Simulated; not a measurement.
# Hg2I2S2, a composed functional: a self-consistent calculation at fixed positions

Program: an electronic-structure code (development build), plane waves with its own PAW datasets. The cell is a known structure type with other elements put in, then strained and with its atoms displaced. It was generated, and needn't be a real material.

## Input

Lengths are in Å, energies in eV and positions fractional. Keys for the starting density, mixing and convergence are left out.

```yaml
crystal:
  lattice:
    - [6.509443, -0.004272, 0.0006]
    - [-0.002928, 4.463018, -0.000181]
    - [-0.210639, -0.00023, 9.102368]
  atoms:
    - { symbol: Hg, position: [0.054898, 0.257, 0.20315] }
    - { symbol: Hg, position: [0.951398, 0.745881, 0.802565] }
    - { symbol: I, position: [0.744458, 0.23542, 0.029233] }
    - { symbol: I, position: [0.258452, 0.762555, 0.986666] }
    - { symbol: S, position: [0.353006, 0.235696, 0.368989] }
    - { symbol: S, position: [0.635432, 0.751908, 0.636157] }
kpoints:
  mp_grid: { grid: [3, 4, 2], shift: [0.0, 0.5, 0.0] }
magnetization:
  spin_polarized: false
scf:
  occupations: { method: fermi_dirac }
  lower_state_search: "off"
hamiltonian:
  pseudopotentials: { kind: paw }
  xc: { exchange: { rpbe: 0.82, slater: 0.18 }, correlation: pbesol }
basis:
  ecutwfc: 420
```

## Result

- Free energy: -44321.7788 eV per cell, -7386.9631 eV per atom (its zero depends on the PAW datasets)
- Energy extrapolated to zero smearing: -44321.6301 eV per cell
- Valence electrons: 86
- k-points at the start of the run: 12
- Spin: not polarised

Electrons near each atom are the smooth valence density's integral over a sphere (radii in Å: Hg 1.40, I 1.40, S 1.32). The spheres may overlap, only waves up to 11 Å⁻¹ are summed, and the values aren't ionic charges.

| Atom | Electrons |
|---|---|
| Hg 1 | 18.62 |
| Hg 2 | 18.55 |
| I 3 | 15.12 |
| I 4 | 15.10 |
| S 5 | 4.96 |
| S 6 | 4.91 |

Long-wave Fourier components of the smooth valence density, as its integral over the cell times exp(-iG·r), in electrons:

| h k l | d, Å | Re | Im |
|---|---|---|---|
| 0 0 1 | 9.102 | 35.6 | -1.67 |
| 1 0 0 | 6.508 | 25.9 | -0.87 |
| 1 0 -1 | 5.353 | 24.4 | 0.26 |
| 1 0 1 | 5.237 | 0.68 | -0.17 |
| 0 0 2 | 4.551 | -1.32 | -1.57 |
| 0 1 0 | 4.463 | 1.53 | 0.03 |
| 0 1 -1 | 4.007 | 39.0 | 0.85 |
| 0 1 1 | 4.007 | -36.0 | 0.71 |
| 1 0 -2 | 3.771 | -29.0 | -1.26 |
| 1 0 2 | 3.690 | -16.2 | 0.97 |
| 1 -1 0 | 3.683 | -10.1 | 0.25 |
| 1 1 0 | 3.678 | 7.71 | -0.18 |
| 1 -1 -1 | 3.429 | -45.0 | -0.92 |
| 1 1 -1 | 3.426 | 43.7 | 0.83 |

This state isn't known to be the ground state.
